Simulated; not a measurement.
# BaTe2, PBE with spin-orbit coupling: a self-consistent calculation at fixed positions

Program: an electronic-structure code (development build), plane waves with its own PAW datasets. The cell is a crystal's, with a point defect. It was generated, and needn't be a real material.

## Input

Lengths are in Å, energies in eV and positions fractional. Keys for the starting density, mixing and convergence are left out.

```yaml
crystal:
  lattice:
    - [-3.752755, 6.971598, 3.636785]
    - [3.617819, 0.019173, 3.463504]
    - [3.590197, 3.381123, 0.046794]
  atoms:
    - { symbol: Ba, position: [0.507721, 0.479024, 0.973141] }
    - { symbol: Te, position: [0.248858, 0.736402, 0.53287] }
    - { symbol: Te, position: [0.757903, 0.228896, 0.509903] }
kpoints:
  mp_grid: { grid: [2, 4, 5], shift: [0.5, 0.5, 0.0] }
magnetization:
  noncollinear: true
  spin_orbit: true
scf:
  occupations: { method: cold, width: 0.0449 }
hamiltonian:
  pseudopotentials: { kind: paw_fr }
  xc: pbe
basis:
  ecutwfc: 420
```

## Result

- Free energy: -19921.0175 eV per cell, -6640.3392 eV per atom (its zero depends on the PAW datasets)
- Energy extrapolated to zero smearing: -19921.0175 eV per cell
- Valence electrons: 42
- k-points at the start of the run: 20
- Spin: spinor wavefunctions, with every site's spin moment under 0.01 μB

Electrons near each atom are the smooth valence density's integral over a sphere (radii in Å: Ba 1.40, Te 1.40). The spheres may overlap, only waves up to 11 Å⁻¹ are summed, and the values aren't ionic charges.

| Atom | Electrons |
|---|---|
| Ba 1 | 7.35 |
| Te 2 | 13.99 |
| Te 3 | 13.99 |

Long-wave Fourier components of the smooth valence density, as its integral over the cell times exp(-iG·r), in electrons:

| h k l | d, Å | Re | Im |
|---|---|---|---|
| 1 0 0 | 8.323 | -7.46 | 0.39 |
| 0 1 1 | 4.314 | -7.61 | -1.60 |
| 0 1 0 | 4.163 | -4.70 | -0.65 |
| 2 0 0 | 4.162 | -18.2 | 0.48 |
| 1 0 1 | 4.092 | -4.15 | -0.83 |
| 1 1 1 | 4.059 | -18.2 | 2.40 |
| 1 -1 0 | 4.023 | -17.9 | 2.08 |
| 0 0 1 | 3.981 | -17.7 | 3.95 |
| 1 -1 -1 | 3.637 | 26.0 | -1.48 |
| 1 1 0 | 3.481 | 25.4 | 2.21 |
| 2 0 1 | 3.426 | 24.8 | -3.38 |
| 2 -1 0 | 3.249 | -5.26 | 1.12 |
| 1 0 -1 | 3.238 | -5.69 | 0.65 |
| 2 1 1 | 3.218 | -2.85 | -0.86 |

This state isn't known to be the ground state.
